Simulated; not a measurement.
# La4Se8Si2, a composed functional: a self-consistent calculation at fixed positions

Program: an electronic-structure code (development build), plane waves with its own PAW datasets. The cell is a known structure type with other elements put in, at an estimated volume. It was generated, and needn't be a real material.

## Input

Lengths are in Å, energies in eV and positions fractional. Keys for the starting density, mixing and convergence are left out.

```yaml
crystal:
  lattice:
    - [6.830491, 0.0, 0.0]
    - [0.0, 6.912556, 0.0]
    - [-2.724451, 0.0, 8.172379]
  atoms:
    - { symbol: La, position: [0.78518, 0.25, 0.45238] }
    - { symbol: La, position: [0.21482, 0.75, 0.54762] }
    - { symbol: Se, position: [0.0053, 0.0, 0.2361] }
    - { symbol: Se, position: [0.9947, 0.5, 0.7639] }
    - { symbol: Se, position: [0.9947, 0.0, 0.7639] }
    - { symbol: Se, position: [0.0053, 0.5, 0.2361] }
    - { symbol: Se, position: [0.4166, 0.25, 0.1353] }
    - { symbol: Se, position: [0.5834, 0.75, 0.8647] }
    - { symbol: La, position: [0.72205, 0.25, 0.92783] }
    - { symbol: La, position: [0.27795, 0.75, 0.07217] }
    - { symbol: Se, position: [0.3853, 0.25, 0.5625] }
    - { symbol: Se, position: [0.6147, 0.75, 0.4375] }
    - { symbol: Si, position: [0.2187, 0.25, 0.2964] }
    - { symbol: Si, position: [0.7813, 0.75, 0.7036] }
kpoints:
  mp_grid: { grid: [3, 3, 3], shift: [0.5, 0.5, 0.5] }
magnetization:
  spin_polarized: false
scf:
  occupations: { method: fermi_dirac, width: 0.01 }
  lower_state_search: "off"
hamiltonian:
  pseudopotentials: { kind: paw }
  xc: { exchange: r2scan, correlation: pbesol }
basis:
  ecutwfc: 500
```

## Result

- Free energy: -70273.9447 eV per cell, -5019.5675 eV per atom (its zero depends on the PAW datasets)
- Energy extrapolated to zero smearing: -70273.9421 eV per cell
- Valence electrons: 180
- k-points at the start of the run: 10
- Spin: not polarised

Electrons near each atom are the smooth valence density's integral over a sphere (radii in Å: La 1.40, Se 1.40, Si 1.40). The spheres may overlap, only waves up to 11 Å⁻¹ are summed, and the values aren't ionic charges.

| Atom | Electrons |
|---|---|
| La 1 | 8.16 |
| La 2 | 8.16 |
| Se 3 | 15.27 |
| Se 4 | 15.27 |
| Se 5 | 15.27 |
| Se 6 | 15.27 |
| Se 7 | 15.24 |
| Se 8 | 15.24 |
| La 9 | 8.13 |
| La 10 | 8.13 |
| Se 11 | 15.22 |
| Se 12 | 15.22 |
| Si 13 | 4.02 |
| Si 14 | 4.02 |

Long-wave Fourier components of the smooth valence density, as its integral over the cell times exp(-iG·r), in electrons:

| h k l | d, Å | Re | Im |
|---|---|---|---|
| 0 0 1 | 8.172 | -5.68 | 0.00 |
| 1 0 0 | 6.480 | 13.1 | 0.00 |
| 1 0 -1 | 6.103 | 15.5 | 0.00 |
| 0 1 1 | 5.278 | -13.1 | 0.00 |
| 0 1 -1 | 5.278 | 13.1 | 0.00 |
| 1 1 0 | 4.728 | -8.95 | 0.00 |
| 1 -1 0 | 4.728 | 8.95 | 0.00 |
| 1 1 -1 | 4.575 | 0.97 | 0.00 |
| 1 -1 -1 | 4.575 | -0.97 | 0.00 |
| 1 0 1 | 4.440 | -7.76 | 0.00 |
| 1 0 -2 | 4.089 | -22.4 | 0.00 |
| 0 0 2 | 4.086 | -21.8 | 0.00 |
| 1 1 1 | 3.736 | 14.1 | 0.00 |
| 1 -1 1 | 3.736 | -14.1 | 0.00 |

This state isn't known to be the ground state.
